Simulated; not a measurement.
# P2CaZn2Hg, a composed functional: a self-consistent calculation at fixed positions

Program: an electronic-structure code (development build), plane waves with its own PAW datasets. The cell is a crystal's, with a point defect. It was generated, and needn't be a real material.

## Input

Lengths are in Å, energies in eV and positions fractional. Keys for the starting density, mixing and convergence are left out.

```yaml
crystal:
  lattice:
    - [4.650089, -0.125049, 0.155317]
    - [-2.43334, 3.913707, -0.17035]
    - [0.261598, -0.180271, 7.589107]
  atoms:
    - { symbol: P, position: [0.297224, 0.711159, 0.231759] }
    - { symbol: P, position: [0.648575, 0.327972, 0.744874] }
    - { symbol: Ca, position: [0.056701, 0.995414, 0.979] }
    - { symbol: Zn, position: [0.30306, 0.663876, 0.624899] }
    - { symbol: Zn, position: [0.671352, 0.353782, 0.369359] }
    - { symbol: Hg, position: [0.927568, 0.930702, 0.457157] }
kpoints:
  mp_grid: { grid: [5, 5, 3], shift: [0.0, 0.0, 0.5] }
magnetization:
  spin_polarized: false
scf:
  occupations: { method: fermi_dirac }
  lower_state_search: "off"
hamiltonian:
  pseudopotentials: { kind: paw }
  xc: { exchange: r2scan, correlation: pbe }
basis:
  ecutwfc: 500
```

## Result

- Free energy: -23816.7229 eV per cell, -3969.4538 eV per atom (its zero depends on the PAW datasets)
- Energy extrapolated to zero smearing: -23816.6974 eV per cell
- Valence electrons: 64
- k-points at the start of the run: 38
- Spin: not polarised

Electrons near each atom are the smooth valence density's integral over a sphere (radii in Å: P 1.39, Ca 1.40, Zn 1.40, Hg 1.40). The spheres may overlap, only waves up to 11 Å⁻¹ are summed, and the values aren't ionic charges.

| Atom | Electrons |
|---|---|
| P 1 | 4.34 |
| P 2 | 4.33 |
| Ca 3 | 8.27 |
| Zn 4 | 10.98 |
| Zn 5 | 11.28 |
| Hg 6 | 18.77 |

Long-wave Fourier components of the smooth valence density, as its integral over the cell times exp(-iG·r), in electrons:

| h k l | d, Å | Re | Im |
|---|---|---|---|
| 0 0 1 | 7.570 | -24.2 | -3.99 |
| 1 -1 0 | 4.066 | 7.65 | -4.86 |
| 1 0 0 | 3.881 | 9.49 | 3.19 |
| 0 1 0 | 3.844 | 7.46 | 7.31 |
| 0 0 2 | 3.785 | 12.9 | 8.43 |
| 1 -1 1 | 3.711 | -8.63 | -5.15 |
| 1 0 1 | 3.500 | 8.18 | -10.2 |
| 0 1 -1 | 3.491 | 5.62 | -3.39 |
| 1 -1 -1 | 3.466 | 5.82 | 1.58 |
| 1 0 -1 | 3.409 | -11.0 | -5.49 |
| 0 1 1 | 3.367 | -3.96 | -7.92 |
| 1 -1 2 | 2.891 | 31.8 | 9.26 |
| 0 1 -2 | 2.760 | 4.49 | -1.35 |
| 1 0 2 | 2.755 | -1.86 | 7.92 |

This state isn't known to be the ground state.
